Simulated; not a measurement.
# Ni4Ge4Eu2, a composed functional: a self-consistent calculation at fixed positions

Program: an electronic-structure code (development build), plane waves with its own PAW datasets. The cell is a slab in vacuum. It was generated, and needn't be a real material.

## Input

Lengths are in Å, energies in eV and positions fractional. Keys for the starting density, mixing and convergence are left out.

```yaml
crystal:
  lattice:
    - [4.361722, 0.0, 0.0]
    - [-2.588441, -5.371601, 0.0]
    - [0.0, 0.0, 23.77478005]
  atoms:
    - { symbol: Ni, position: [0.666945, 0.271753, 0.45472939] }
    - { symbol: Ni, position: [0.522063, 0.980137, 0.62139985] }
    - { symbol: Ni, position: [0.206857, 0.422763, 0.37497843] }
    - { symbol: Ni, position: [0.107022, 0.124154, 0.53800659] }
    - { symbol: Ge, position: [0.59884, 0.222363, 0.35752171] }
    - { symbol: Ge, position: [0.516743, 0.93714, 0.51760793] }
    - { symbol: Ge, position: [0.29274, 0.477946, 0.47398603] }
    - { symbol: Ge, position: [0.146337, 0.173509, 0.64247829] }
    - { symbol: Eu, position: [0.936254, 0.851565, 0.41671485] }
    - { symbol: Eu, position: [0.83415, 0.548747, 0.57982458] }
kpoints:
  mp_grid: { grid: [5, 4, 1], shift: [0.0, 0.5, 0.0] }
magnetization:
  spin_polarized: false
scf:
  occupations: { method: fermi_dirac }
  lower_state_search: "off"
hamiltonian:
  pseudopotentials: { kind: paw }
  xc: { exchange: rpw86, correlation: pbe }
efield:
  axis: 3
  dipole_correction: true
  amplitude: 0.181
basis:
  ecutwfc: 420
```

## Result

- Free energy: -58420.9081 eV per cell, -5842.0908 eV per atom (its zero depends on the PAW datasets)
- Energy extrapolated to zero smearing: -58420.3675 eV per cell
- Valence electrons: 162
- k-points at the start of the run: 10
- Spin: not polarised

Electrons near each atom are the smooth valence density's integral over a sphere (radii in Å: Ni 1.38, Ge 1.40, Eu 1.40). The spheres may overlap, only waves up to 11 Å⁻¹ are summed, and the values aren't ionic charges.

| Atom | Electrons |
|---|---|
| Ni 1 | 17.75 |
| Ni 2 | 17.46 |
| Ni 3 | 17.49 |
| Ni 4 | 17.66 |
| Ge 5 | 12.90 |
| Ge 6 | 13.12 |
| Ge 7 | 13.13 |
| Ge 8 | 12.81 |
| Eu 9 | 14.69 |
| Eu 10 | 14.66 |

Long-wave Fourier components of the smooth valence density, as its integral over the cell times exp(-iG·r), in electrons:

| h k l | d, Å | Re | Im |
|---|---|---|---|
| 0 0 1 | 23.775 | -134 | -2.17 |
| 0 0 2 | 11.887 | 68.3 | 3.19 |
| 0 0 3 | 7.925 | -2.34 | -2.79 |
| 0 0 4 | 5.944 | -30.9 | 1.68 |
| 0 1 0 | 5.372 | 13.3 | -38.1 |
| 0 1 1 | 5.239 | -17.3 | 49.2 |
| 0 1 -1 | 5.239 | -3.54 | 8.34 |
| 0 1 2 | 4.895 | 13.9 | -36.9 |
| 0 1 -2 | 4.895 | -5.65 | 20.6 |
| 0 0 5 | 4.755 | 24.6 | -0.83 |
| 0 1 3 | 4.446 | -6.66 | 13.5 |
| 0 1 -3 | 4.446 | 8.30 | -29.3 |
| 1 -1 0 | 4.142 | -3.11 | 3.17 |
| 1 -1 1 | 4.080 | 2.96 | -1.27 |

This state isn't known to be the ground state.
